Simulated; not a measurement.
# MnV, PBE: a self-consistent calculation at fixed positions

Program: an electronic-structure code (development build), plane waves with its own PAW datasets. The cell matches entry 1522977 of the Crystallography Open Database, at 0.984 times its volume per atom.

## Input

Lengths are in Å, energies in eV and positions fractional. Keys for the starting density, mixing and convergence are left out.

```yaml
crystal:
  lattice:
    - [2.884103, 0.0, 0.0]
    - [0.0, 2.884103, 0.0]
    - [0.0, 0.0, 2.884103]
  atoms:
    - { symbol: Mn, position: [0.0, 0.0, 0.0] }
    - { symbol: V, position: [0.5, 0.5, 0.5] }
kpoints:
  mp_grid: { grid: [6, 6, 6], shift: [0.0, 0.0, 0.0] }
magnetization:
  spin_polarized: false
scf:
  occupations: { method: fermi_dirac, width: 0.026 }
  lower_state_search: "off"
hamiltonian:
  pseudopotentials: { kind: paw }
  xc: pbe
basis:
  ecutwfc: 420
```

## Result

- Free energy: -6811.8306 eV per cell, -3405.9153 eV per atom (its zero depends on the PAW datasets)
- Energy extrapolated to zero smearing: -6811.8304 eV per cell
- Valence electrons: 28
- k-points at the start of the run: 20
- Spin: not polarised

Electrons near each atom are the smooth valence density's integral over a sphere (radii in Å: Mn 1.40, V 1.40). The spheres may overlap, only waves up to 11 Å⁻¹ are summed, and the values aren't ionic charges.

| Atom | Electrons |
|---|---|
| Mn 1 | 15.08 |
| V 2 | 12.65 |

Long-wave Fourier components of the smooth valence density, as its integral over the cell times exp(-iG·r), in electrons:

| h k l | d, Å | Re | Im |
|---|---|---|---|
| 0 0 1 | 2.884 | 2.08 | 0.00 |
| 0 1 0 | 2.884 | 2.08 | 0.00 |
| 1 0 0 | 2.884 | 2.08 | 0.00 |
| 0 1 1 | 2.039 | 13.3 | 0.00 |
| 0 1 -1 | 2.039 | 13.3 | 0.00 |
| 1 0 1 | 2.039 | 13.3 | 0.00 |
| 1 0 -1 | 2.039 | 13.3 | 0.00 |
| 1 1 0 | 2.039 | 13.3 | 0.00 |
| 1 -1 0 | 2.039 | 13.3 | 0.00 |
| 1 1 1 | 1.665 | 1.55 | 0.00 |
| 1 1 -1 | 1.665 | 1.55 | 0.00 |
| 1 -1 1 | 1.665 | 1.55 | 0.00 |
| 1 -1 -1 | 1.665 | 1.55 | 0.00 |
| 0 0 2 | 1.442 | 8.23 | 0.00 |

This state isn't known to be the ground state.
